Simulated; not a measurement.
# SO2C2NH3, r2SCAN: a self-consistent calculation at fixed positions

Program: an electronic-structure code (development build), plane waves with its own PAW datasets. The system is an isolated atom, molecule or cluster in a periodic box.

## Input

Lengths are in Å, energies in eV and positions fractional. Keys for the starting density, mixing and convergence are left out.

```yaml
crystal:
  lattice:
    - [12.670554, 0.0, 0.0]
    - [0.0, 11.371147, 0.0]
    - [0.0, 0.0, 10.979454]
  atoms:
    - { symbol: S, position: [0.334769553, 0.425655269, 0.42167943] }
    - { symbol: O, position: [0.401471695, 0.373024428, 0.538581212] }
    - { symbol: C, position: [0.505783149, 0.441050636, 0.549900127] }
    - { symbol: C, position: [0.507031924, 0.530031265, 0.472602988] }
    - { symbol: O, position: [0.599150685, 0.601494452, 0.475293457] }
    - { symbol: "N", position: [0.411402974, 0.548959493, 0.386332127] }
    - { symbol: H, position: [0.551453149, 0.431310482, 0.613667873] }
    - { symbol: H, position: [0.665230447, 0.555862691, 0.463260556] }
    - { symbol: H, position: [0.391051401, 0.626975572, 0.414264763] }
kpoints:
  mp_grid: { grid: [1, 1, 1], shift: [0.0, 0.0, 0.0] }
magnetization:
  spin_polarized: false
scf:
  occupations: { method: fermi_dirac }
  lower_state_search: "off"
hamiltonian:
  pseudopotentials: { kind: paw }
  xc: r2scan
basis:
  ecutwfc: 500
```

## Result

- Free energy: -2972.6282 eV per cell, -330.2920 eV per atom (its zero depends on the PAW datasets)
- Energy extrapolated to zero smearing: -2972.6282 eV per cell
- Valence electrons: 34
- k-points at the start of the run: 1
- Spin: not polarised

Electrons near each atom are the smooth valence density's integral over a sphere (radii in Å: S 1.32, O 0.95, C 1.06, N 1.02, H 0.66). The spheres may overlap, only waves up to 11 Å⁻¹ are summed, and the values aren't ionic charges.

| Atom | Electrons |
|---|---|
| S 1 | 6.00 |
| O 2 | 5.81 |
| C 3 | 4.74 |
| C 4 | 4.71 |
| O 5 | 5.94 |
| N 6 | 5.30 |
| H 7 | 1.12 |
| H 8 | 0.97 |
| H 9 | 1.05 |

Long-wave Fourier components of the smooth valence density, as its integral over the cell times exp(-iG·r), in electrons:

| h k l | d, Å | Re | Im |
|---|---|---|---|
| 1 0 0 | 12.671 | -26.6 | -6.77 |
| 0 1 0 | 11.371 | -28.2 | -1.90 |
| 0 0 1 | 10.979 | -29.9 | -4.91 |
| 1 1 0 | 8.463 | 16.5 | 6.38 |
| 1 -1 0 | 8.463 | 27.7 | 4.47 |
| 1 0 1 | 8.298 | 20.7 | 8.13 |
| 1 0 -1 | 8.298 | 26.2 | 2.17 |
| 0 1 1 | 7.899 | 27.1 | 6.18 |
| 0 1 -1 | 7.899 | 22.2 | -2.78 |
| 1 1 1 | 6.703 | -14.0 | -7.64 |
| 1 1 -1 | 6.703 | -14.3 | -2.31 |
| 1 -1 1 | 6.703 | -19.7 | -6.06 |
| 1 -1 -1 | 6.703 | -29.8 | -0.22 |
| 2 0 0 | 6.335 | 10.8 | 7.36 |

This state isn't known to be the ground state.
